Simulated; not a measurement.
# Ni2Sb2, PBE: a self-consistent calculation at fixed positions

Program: an electronic-structure code (development build), plane waves with its own PAW datasets. The cell is a known structure type with other elements put in, then strained and with its atoms displaced. It was generated, and needn't be a real material.

## Input

Lengths are in Å, energies in eV and positions fractional. Keys for the starting density, mixing and convergence are left out.

```yaml
crystal:
  lattice:
    - [4.032377, 0.00645, -0.009587]
    - [-2.010602, 3.633752, 0.045675]
    - [-0.012198, 0.060061, 5.080102]
  atoms:
    - { symbol: Ni, position: [0.015981, 0.975883, 0.011045] }
    - { symbol: Ni, position: [0.984315, 0.990909, 0.496391] }
    - { symbol: Sb, position: [0.313293, 0.623339, 0.253479] }
    - { symbol: Sb, position: [0.699408, 0.350011, 0.756538] }
kpoints:
  mp_grid: { grid: [5, 5, 4], shift: [0.0, 0.0, 0.5] }
magnetization:
  spin_polarized: false
scf:
  occupations: { method: fermi_dirac }
  lower_state_search: "off"
hamiltonian:
  pseudopotentials: { kind: paw }
  xc: pbe
basis:
  ecutwfc: 420
```

## Result

- Free energy: -24649.2997 eV per cell, -6162.3249 eV per atom (its zero depends on the PAW datasets)
- Energy extrapolated to zero smearing: -24649.2572 eV per cell
- Valence electrons: 66
- k-points at the start of the run: 50
- Spin: not polarised

Electrons near each atom are the smooth valence density's integral over a sphere (radii in Å: Ni 1.38, Sb 1.40). The spheres may overlap, only waves up to 11 Å⁻¹ are summed, and the values aren't ionic charges.

| Atom | Electrons |
|---|---|
| Ni 1 | 17.75 |
| Ni 2 | 17.75 |
| Sb 3 | 13.13 |
| Sb 4 | 13.10 |

Long-wave Fourier components of the smooth valence density, as its integral over the cell times exp(-iG·r), in electrons:

| h k l | d, Å | Re | Im |
|---|---|---|---|
| 0 0 1 | 5.079 | 0.20 | -1.50 |
| 0 1 0 | 3.636 | 16.1 | 1.96 |
| 1 0 0 | 3.531 | 22.1 | 0.25 |
| 1 -1 0 | 3.522 | 19.2 | -1.85 |
| 0 1 1 | 2.990 | 13.2 | 0.73 |
| 0 1 -1 | 2.925 | -13.4 | 0.99 |
| 1 -1 -1 | 2.915 | -15.4 | -1.31 |
| 1 0 1 | 2.909 | -16.2 | -2.76 |
| 1 0 -1 | 2.890 | 16.0 | -1.57 |
| 1 -1 1 | 2.873 | 14.0 | -7.40 |
| 0 0 2 | 2.539 | 9.51 | -0.20 |
| 0 1 2 | 2.105 | 30.0 | 1.42 |
| 1 1 0 | 2.081 | 32.9 | 2.73 |
| 1 -1 -2 | 2.075 | 27.1 | -1.62 |

This state isn't known to be the ground state.
